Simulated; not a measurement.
# Ge2Hf2Te2, r2SCAN: a self-consistent calculation at fixed positions

Program: an electronic-structure code (development build), plane waves with its own PAW datasets. The cell is a known structure type with other elements put in, at an estimated volume. It was generated, and needn't be a real material.

## Input

Lengths are in Å, energies in eV and positions fractional. Keys for the starting density, mixing and convergence are left out.

```yaml
crystal:
  lattice:
    - [3.889716, 0.0, 0.0]
    - [0.0, 3.889716, 0.0]
    - [0.0, 0.0, 8.555221]
  atoms:
    - { symbol: Ge, position: [0.0, 0.0, 0.0] }
    - { symbol: Ge, position: [0.5, 0.5, 0.0] }
    - { symbol: Hf, position: [0.0, 0.5, 0.275] }
    - { symbol: Hf, position: [0.5, 0.0, 0.725] }
    - { symbol: Te, position: [0.0, 0.5, 0.617] }
    - { symbol: Te, position: [0.5, 0.0, 0.383] }
kpoints:
  mp_grid: { grid: [5, 5, 2], shift: [0.5, 0.5, 0.5] }
magnetization:
  spin_polarized: false
scf:
  occupations: { method: fermi_dirac }
  lower_state_search: "off"
hamiltonian:
  pseudopotentials: { kind: paw }
  xc: r2scan
basis:
  ecutwfc: 500
```

## Result

- Free energy: -54065.1537 eV per cell, -9010.8590 eV per atom (its zero depends on the PAW datasets)
- Energy extrapolated to zero smearing: -54065.1085 eV per cell
- Valence electrons: 112
- k-points at the start of the run: 6
- Spin: not polarised

Electrons near each atom are the smooth valence density's integral over a sphere (radii in Å: Ge 1.40, Hf 1.40, Te 1.40). The spheres may overlap, only waves up to 11 Å⁻¹ are summed, and the values aren't ionic charges.

| Atom | Electrons |
|---|---|
| Ge 1 | 12.91 |
| Ge 2 | 12.91 |
| Hf 3 | 23.94 |
| Hf 4 | 23.94 |
| Te 5 | 14.39 |
| Te 6 | 14.39 |

Long-wave Fourier components of the smooth valence density, as its integral over the cell times exp(-iG·r), in electrons:

| h k l | d, Å | Re | Im |
|---|---|---|---|
| 0 0 1 | 8.555 | -3.08 | 0.00 |
| 0 0 2 | 4.278 | -14.3 | 0.00 |
| 0 1 1 | 3.541 | 0.00 | 23.4 |
| 0 1 -1 | 3.541 | 0.00 | -23.4 |
| 1 0 1 | 3.541 | 0.00 | -23.4 |
| 1 0 -1 | 3.541 | 0.00 | 23.4 |
| 0 1 2 | 2.878 | 0.00 | 7.62 |
| 0 1 -2 | 2.878 | 0.00 | -7.62 |
| 1 0 2 | 2.878 | 0.00 | -7.62 |
| 1 0 -2 | 2.878 | 0.00 | 7.62 |
| 0 0 3 | 2.852 | 44.5 | 0.00 |
| 1 1 0 | 2.750 | -31.6 | 0.00 |
| 1 -1 0 | 2.750 | -31.6 | 0.00 |
| 1 1 1 | 2.619 | 35.0 | 0.00 |

This state isn't known to be the ground state.
